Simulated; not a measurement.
# Mn2Pt2, PBEsol: a self-consistent calculation at fixed positions

Program: an electronic-structure code (development build), plane waves with its own PAW datasets. The cell is a known structure type with other elements put in, at an estimated volume, with no exact symmetry. It was generated, and needn't be a real material.

## Input

Lengths are in Å, energies in eV and positions fractional. Keys for the starting density, mixing and convergence are left out.

```yaml
crystal:
  lattice:
    - [5.476606, -0.032112, -0.10529]
    - [-0.016056, 2.826156, 0.001209]
    - [-0.068325, 0.00157, 3.612059]
  atoms:
    - { symbol: Mn, position: [0.4218335, 0.989609, 0.062493], spin: 3.13, spin_axis: [0.0, 0.0, 1.0] }
    - { symbol: Pt, position: [0.228772, 0.526862, 0.520302] }
    - { symbol: Mn, position: [0.9218335, 0.989609, 0.062493], spin: 3.13, spin_axis: [0.86603, 0.0, 0.5] }
    - { symbol: Pt, position: [0.728772, 0.526862, 0.520302] }
kpoints:
  mp_grid: { grid: [4, 6, 5], shift: [0.0, 0.5, 0.5] }
magnetization:
  noncollinear: true
  spin_orbit: false
scf:
  occupations: { method: fermi_dirac }
hamiltonian:
  pseudopotentials: { kind: paw }
  xc: pbesol
basis:
  ecutwfc: 420
```

## Result

The moments were held by a constraint that the input above leaves out: spin_locking {"lock_directions": true}.

- Free energy: -32505.4238 eV per cell, -8126.3559 eV per atom (its zero depends on the PAW datasets)
- Energy extrapolated to zero smearing: -32505.3702 eV per cell
- Valence electrons: 66
- k-points at the start of the run: 60
- Spin: spinor wavefunctions
- Total spin moment of the cell: about (3.3, 0.0, 5.7) μB

Electrons near each atom are the smooth valence density's integral over a sphere (radii in Å: Mn 1.40, Pt 1.40). The spheres may overlap, only waves up to 11 Å⁻¹ are summed, and the values aren't ionic charges. The spin moments are the program's own, under a smooth weight round each atom that overlaps its neighbours', so an atom can show some of a neighbour's spin and they needn't add up to the total.

| Atom | Electrons | Spin moment (x, y, z), μB |
|---|---|---|
| Mn 1 | 14.74 | 0.01, 0.00, 3.19 |
| Pt 2 | 17.26 | 0.09, 0.00, 0.32 |
| Mn 3 | 14.74 | 2.76, 0.00, 1.61 |
| Pt 4 | 17.26 | 0.23, 0.00, 0.23 |

Long-wave Fourier components of the smooth valence density, as its integral over the cell times exp(-iG·r), in electrons:

| h k l | d, Å | Re | Im |
|---|---|---|---|
| 0 0 1 | 3.610 | -3.75 | -5.61 |
| 0 1 0 | 2.826 | -0.24 | 4.77 |
| 2 0 0 | 2.737 | -8.27 | 11.1 |
| 0 1 1 | 2.226 | 30.1 | -9.72 |
| 0 1 -1 | 2.225 | 29.9 | 6.69 |
| 2 0 -1 | 2.222 | 17.1 | 22.0 |
| 2 0 1 | 2.142 | 27.3 | 10.9 |
| 2 -1 0 | 1.977 | 20.3 | 17.0 |
| 2 1 0 | 1.955 | 19.4 | 13.8 |
| 0 0 2 | 1.805 | 19.5 | -12.0 |
| 2 -1 -1 | 1.755 | -4.94 | 7.30 |
| 2 1 -1 | 1.739 | -7.69 | 10.6 |
| 2 -1 1 | 1.714 | 2.03 | 3.49 |
| 2 1 1 | 1.700 | 0.75 | 7.87 |
